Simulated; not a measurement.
# O4Cl2Cd2Bi2, r2SCAN: a self-consistent calculation at fixed positions

Program: an electronic-structure code (development build), plane waves with its own PAW datasets. The cell is strained, with displaced atoms. It was generated, and needn't be a real material.

## Input

Lengths are in Å, energies in eV and positions fractional. Keys for the starting density, mixing and convergence are left out.

```yaml
crystal:
  lattice:
    - [7.727578, -0.080842, 0.289991]
    - [-0.044105, 4.149537, -0.000929]
    - [-1.006463, 0.011571, 6.137504]
  atoms:
    - { symbol: O, position: [0.867807, 0.265428, 0.514015] }
    - { symbol: O, position: [0.12435, 0.736063, 0.475188] }
    - { symbol: O, position: [0.394324, 0.266921, 0.562924] }
    - { symbol: O, position: [0.624662, 0.748758, 0.464862] }
    - { symbol: Cl, position: [0.81152, 0.728484, 0.021042] }
    - { symbol: Cl, position: [0.199433, 0.24284, 0.958842] }
    - { symbol: Cd, position: [0.910148, 0.758918, 0.690676] }
    - { symbol: Cd, position: [0.09373, 0.274551, 0.340198] }
    - { symbol: Bi, position: [0.600685, 0.205267, 0.330344] }
    - { symbol: Bi, position: [0.402446, 0.732833, 0.716902] }
kpoints:
  mp_grid: { grid: [3, 4, 3], shift: [0.5, 0.5, 0.0] }
magnetization:
  spin_polarized: false
scf:
  occupations: { method: gaussian, width: 0.0928 }
  lower_state_search: "off"
hamiltonian:
  pseudopotentials: { kind: paw }
  xc: r2scan
basis:
  ecutwfc: 500
```

## Result

- Free energy: -45801.6360 eV per cell, -4580.1636 eV per atom (its zero depends on the PAW datasets)
- Energy extrapolated to zero smearing: -45801.6360 eV per cell
- Valence electrons: 108
- k-points at the start of the run: 18
- Spin: not polarised

Electrons near each atom are the smooth valence density's integral over a sphere (radii in Å: O 0.95, Cl 1.28, Cd 1.40, Bi 1.40). The spheres may overlap, only waves up to 11 Å⁻¹ are summed, and the values aren't ionic charges.

| Atom | Electrons |
|---|---|
| O 1 | 5.63 |
| O 2 | 5.60 |
| O 3 | 5.67 |
| O 4 | 5.68 |
| Cl 5 | 6.29 |
| Cl 6 | 6.21 |
| Cd 7 | 18.73 |
| Cd 8 | 18.71 |
| Bi 9 | 12.74 |
| Bi 10 | 12.56 |

Long-wave Fourier components of the smooth valence density, as its integral over the cell times exp(-iG·r), in electrons:

| h k l | d, Å | Re | Im |
|---|---|---|---|
| 1 0 0 | 7.671 | 13.5 | 0.43 |
| 0 0 1 | 6.171 | -35.1 | 4.11 |
| 1 0 -1 | 5.131 | -1.60 | -0.52 |
| 1 0 1 | 4.540 | -3.85 | -1.44 |
| 0 1 0 | 4.149 | -1.83 | 0.46 |
| 2 0 0 | 3.836 | 12.4 | -0.10 |
| 1 -1 0 | 3.682 | 10.5 | 2.48 |
| 1 1 0 | 3.618 | -16.1 | 4.13 |
| 2 0 -1 | 3.457 | 28.4 | 4.09 |
| 0 1 1 | 3.444 | -35.2 | 4.11 |
| 0 1 -1 | 3.442 | 37.1 | 4.98 |
| 1 -1 -1 | 3.249 | -4.58 | -8.33 |
| 1 1 -1 | 3.203 | 5.23 | -5.83 |
| 2 0 1 | 3.090 | -52.3 | 6.74 |

This state isn't known to be the ground state.
